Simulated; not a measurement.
# Nb2Zr2B2, PBEsol with spin-orbit coupling: a self-consistent calculation at fixed positions

Program: an electronic-structure code (development build), plane waves with its own PAW datasets. The cell is a known structure type with other elements put in, at an estimated volume. It was generated, and needn't be a real material.

## Input

Lengths are in Å, energies in eV and positions fractional. Keys for the starting density, mixing and convergence are left out.

```yaml
crystal:
  lattice:
    - [3.47919311, 0.0, 0.0]
    - [0.0, 3.47919311, 0.0]
    - [0.0, 0.0, 6.79078209]
  atoms:
    - { symbol: Nb, position: [0.0, 0.0, 0.0], spin: 1, spin_axis: [0.0, 0.0, 1.0] }
    - { symbol: Nb, position: [0.5, 0.5, 0.0], spin: 1, spin_axis: [0.0, 0.0, 1.0] }
    - { symbol: Zr, position: [0.5, 0.0, 0.64] }
    - { symbol: Zr, position: [0.0, 0.5, 0.36] }
    - { symbol: B, position: [0.5, 0.0, 0.255] }
    - { symbol: B, position: [0.0, 0.5, 0.745] }
kpoints:
  mp_grid: { grid: [5, 5, 3], shift: [0.0, 0.0, 0.5] }
magnetization:
  noncollinear: true
  spin_orbit: true
scf:
  occupations: { method: fermi_dirac }
hamiltonian:
  pseudopotentials: { kind: paw_fr }
  xc: pbesol
basis:
  ecutwfc: 420
```

## Result

- Free energy: -17558.6059 eV per cell, -2926.4343 eV per atom (its zero depends on the PAW datasets)
- Energy extrapolated to zero smearing: -17558.5309 eV per cell
- Valence electrons: 56
- k-points at the start of the run: 12
- Spin: spinor wavefunctions, with every site's spin moment under 0.01 μB

Electrons near each atom are the smooth valence density's integral over a sphere (radii in Å: Nb 1.40, Zr 1.40, B 1.15). The spheres may overlap, only waves up to 11 Å⁻¹ are summed, and the values aren't ionic charges.

| Atom | Electrons |
|---|---|
| Nb 1 | 12.25 |
| Nb 2 | 12.25 |
| Zr 3 | 10.24 |
| Zr 4 | 10.24 |
| B 5 | 2.90 |
| B 6 | 2.90 |

Long-wave Fourier components of the smooth valence density, as its integral over the cell times exp(-iG·r), in electrons:

| h k l | d, Å | Re | Im |
|---|---|---|---|
| 0 0 1 | 6.791 | 9.36 | 0.00 |
| 0 0 2 | 3.395 | 9.69 | 0.00 |
| 0 1 1 | 3.096 | 0.00 | 6.53 |
| 0 1 -1 | 3.096 | 0.00 | -6.53 |
| 1 0 1 | 3.096 | 0.00 | -6.53 |
| 1 0 -1 | 3.096 | 0.00 | 6.53 |
| 1 1 0 | 2.460 | -0.36 | 0.00 |
| 1 -1 0 | 2.460 | -0.36 | 0.00 |
| 0 1 2 | 2.430 | 0.00 | -8.55 |
| 0 1 -2 | 2.430 | 0.00 | 8.55 |
| 1 0 2 | 2.430 | 0.00 | 8.55 |
| 1 0 -2 | 2.430 | 0.00 | -8.55 |
| 1 1 1 | 2.313 | 14.9 | 0.00 |
| 1 1 -1 | 2.313 | 14.9 | 0.00 |

This state isn't known to be the ground state.
